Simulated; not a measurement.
# Hf4Ge4Te15, LDA: a self-consistent calculation at fixed positions

Program: an electronic-structure code (development build), plane waves with its own PAW datasets. The cell is a crystal's, with a point defect. It was generated, and needn't be a real material.

## Input

Lengths are in Å, energies in eV and positions fractional. Keys for the starting density, mixing and convergence are left out.

```yaml
crystal:
  lattice:
    - [8.279104, -0.050674, 0.180485]
    - [2.120562, -8.168496, 0.093253]
    - [3.890718, 0.040877, -11.353473]
  atoms:
    - { symbol: Hf, position: [0.445943, 0.725182, 0.770664] }
    - { symbol: Hf, position: [0.943057, 0.714288, 0.800233] }
    - { symbol: Hf, position: [0.069977, 0.303104, 0.265799] }
    - { symbol: Hf, position: [0.537997, 0.281296, 0.272403] }
    - { symbol: Ge, position: [0.394192, 0.564457, 0.456962] }
    - { symbol: Ge, position: [0.884655, 0.537723, 0.482054] }
    - { symbol: Ge, position: [0.384243, 0.452106, 0.986753] }
    - { symbol: Ge, position: [0.899646, 0.407654, 0.9665] }
    - { symbol: Te, position: [0.143448, 0.952238, 0.738265] }
    - { symbol: Te, position: [0.618604, 0.950156, 0.760468] }
    - { symbol: Te, position: [0.384595, 0.029095, 0.224437] }
    - { symbol: Te, position: [0.880977, 0.996525, 0.252117] }
    - { symbol: Te, position: [0.065839, 0.768346, 0.953573] }
    - { symbol: Te, position: [0.571196, 0.806472, 0.961379] }
    - { symbol: Te, position: [0.200419, 0.202489, 0.44188] }
    - { symbol: Te, position: [0.746334, 0.172249, 0.461999] }
    - { symbol: Te, position: [0.321398, 0.440682, 0.709561] }
    - { symbol: Te, position: [0.808774, 0.433891, 0.695903] }
    - { symbol: Te, position: [0.246298, 0.544552, 0.211812] }
    - { symbol: Te, position: [0.188641, 0.23921, 0.989886] }
    - { symbol: Te, position: [0.689754, 0.238328, 0.99345] }
    - { symbol: Te, position: [0.084885, 0.76783, 0.492701] }
    - { symbol: Te, position: [0.534482, 0.800141, 0.492262] }
kpoints:
  mp_grid: { grid: [3, 3, 2], shift: [0.0, 0.5, 0.5] }
magnetization:
  spin_polarized: false
scf:
  occupations: { method: fermi_dirac }
  lower_state_search: "off"
hamiltonian:
  pseudopotentials: { kind: paw }
  xc: lda
basis:
  ecutwfc: 420
```

## Result

- Free energy: -181179.7774 eV per cell, -7877.3816 eV per atom (its zero depends on the PAW datasets)
- Energy extrapolated to zero smearing: -181179.6339 eV per cell
- Valence electrons: 400
- k-points at the start of the run: 9
- Spin: not polarised

Electrons near each atom are the smooth valence density's integral over a sphere (radii in Å: Hf 1.40, Ge 1.40, Te 1.40). The spheres may overlap, only waves up to 11 Å⁻¹ are summed, and the values aren't ionic charges.

| Atom | Electrons |
|---|---|
| Hf 1 | 23.87 |
| Hf 2 | 23.97 |
| Hf 3 | 23.91 |
| Hf 4 | 23.70 |
| Ge 5 | 12.72 |
| Ge 6 | 12.66 |
| Ge 7 | 12.75 |
| Ge 8 | 12.86 |
| Te 9 | 14.12 |
| Te 10 | 14.26 |
| Te 11 | 14.09 |
| Te 12 | 14.02 |
| Te 13 | 14.26 |
| Te 14 | 14.18 |
| Te 15 | 14.15 |
| Te 16 | 14.01 |
| Te 17 | 14.02 |
| Te 18 | 14.08 |
| Te 19 | 14.20 |
| Te 20 | 14.14 |
| Te 21 | 14.16 |
| Te 22 | 14.06 |
| Te 23 | 14.04 |

Long-wave Fourier components of the smooth valence density, as its integral over the cell times exp(-iG·r), in electrons:

| h k l | d, Å | Re | Im |
|---|---|---|---|
| 0 0 1 | 11.435 | 2.33 | 11.5 |
| 0 1 0 | 8.155 | -28.1 | -1.98 |
| 1 0 0 | 7.642 | -1.23 | -23.1 |
| 1 0 1 | 7.458 | -19.4 | -1.62 |
| 0 1 -1 | 6.675 | 93.8 | 5.81 |
| 0 1 1 | 6.604 | -96.1 | -13.3 |
| 1 1 0 | 6.433 | -3.87 | 14.1 |
| 1 1 1 | 6.291 | 13.4 | 14.1 |
| 0 0 2 | 5.718 | -27.0 | 55.2 |
| 1 0 -1 | 5.629 | 19.5 | -1.12 |
| 1 0 2 | 5.413 | 0.01 | 26.6 |
| 1 1 -1 | 5.106 | -30.5 | 8.98 |
| 1 -1 0 | 4.990 | -13.0 | 21.9 |
| 1 -1 1 | 4.953 | 15.3 | -7.78 |

This state isn't known to be the ground state.
